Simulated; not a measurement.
# Cu2B2Sr, PBE0: a self-consistent calculation at fixed positions

Program: an electronic-structure code (development build), plane waves with its own PAW datasets. The cell is a known structure type with other elements put in, then strained and with its atoms displaced. It was generated, and needn't be a real material.

## Input

Lengths are in Å, energies in eV and positions fractional. Keys for the starting density, mixing and convergence are left out.

```yaml
crystal:
  lattice:
    - [0.056704, 3.911044, 0.000368]
    - [3.991079, 0.056704, 0.002289]
    - [2.021166, 1.983436, -4.709334]
  atoms:
    - { symbol: Cu, position: [0.725033, 0.202785, 0.519192], spin: 0.7 }
    - { symbol: Cu, position: [0.292544, 0.788025, 0.474674], spin: -0.7 }
    - { symbol: B, position: [0.404967, 0.372941, 0.220961], spin: 0.0 }
    - { symbol: B, position: [0.634844, 0.62158, 0.7617], spin: 0.0 }
    - { symbol: Sr, position: [0.041355, 0.007751, 0.986979], spin: 0.0 }
  symmetry: { detect: false, time_reversal: true }
kpoints:
  mp_grid: { grid: [3, 3, 2], shift: [0, 0, 0] }
magnetization:
  spin_polarized: true
scf:
  occupations: { method: fermi_dirac }
hamiltonian:
  pseudopotentials: { kind: paw }
  xc: pbe0
basis:
  ecutwfc: 420
```

## Result

The hybrid ran on the mesh above. Its free energy and density were then corrected to a 5×5×4 mesh, by adding the change that a PBE run showed between the two meshes.

- Free energy: -17104.7276 eV per cell, -3420.9455 eV per atom (its zero depends on the PAW datasets)
- Valence electrons: 54
- k-points at the start of the run: 10
- Spin: collinear
- Total spin moment of the cell: about -1.2 μB

Electrons near each atom are the smooth valence density's integral over a sphere (radii in Å: Cu 1.40, B 1.15, Sr 1.40). The spheres may overlap, only waves up to 11 Å⁻¹ are summed, and the values aren't ionic charges. The spin moments are the program's own, from other spheres that don't overlap.

| Atom | Electrons | Spin moment, μB |
|---|---|---|
| Cu 1 | 18.69 | -0.07 |
| Cu 2 | 18.68 | -0.07 |
| B 3 | 2.44 | -0.20 |
| B 4 | 2.47 | -0.19 |
| Sr 5 | 8.16 | -0.07 |

Long-wave Fourier components of the smooth valence density, as its integral over the cell times exp(-iG·r), in electrons:

| h k l | d, Å | Re | Im |
|---|---|---|---|
| 0 0 1 | 4.711 | -26.0 | -0.04 |
| 0 1 0 | 3.675 | 11.6 | -0.08 |
| 0 1 1 | 3.672 | -1.05 | -0.21 |
| 1 0 0 | 3.611 | -3.75 | -0.77 |
| 1 0 1 | 3.611 | 5.23 | -0.90 |
| 1 1 1 | 2.833 | -20.3 | -0.90 |
| 1 -1 0 | 2.753 | -21.6 | 1.16 |
| 0 1 -1 | 2.469 | -5.95 | -0.59 |
| 0 1 2 | 2.466 | 4.00 | 0.48 |
| 1 0 -1 | 2.449 | 13.2 | -2.00 |
| 1 0 2 | 2.448 | 6.17 | -0.39 |
| 1 1 0 | 2.429 | 26.5 | -1.65 |
| 1 1 2 | 2.427 | 29.2 | -0.17 |
| 1 -1 1 | 2.378 | 28.6 | -2.06 |

This state isn't known to be the ground state.
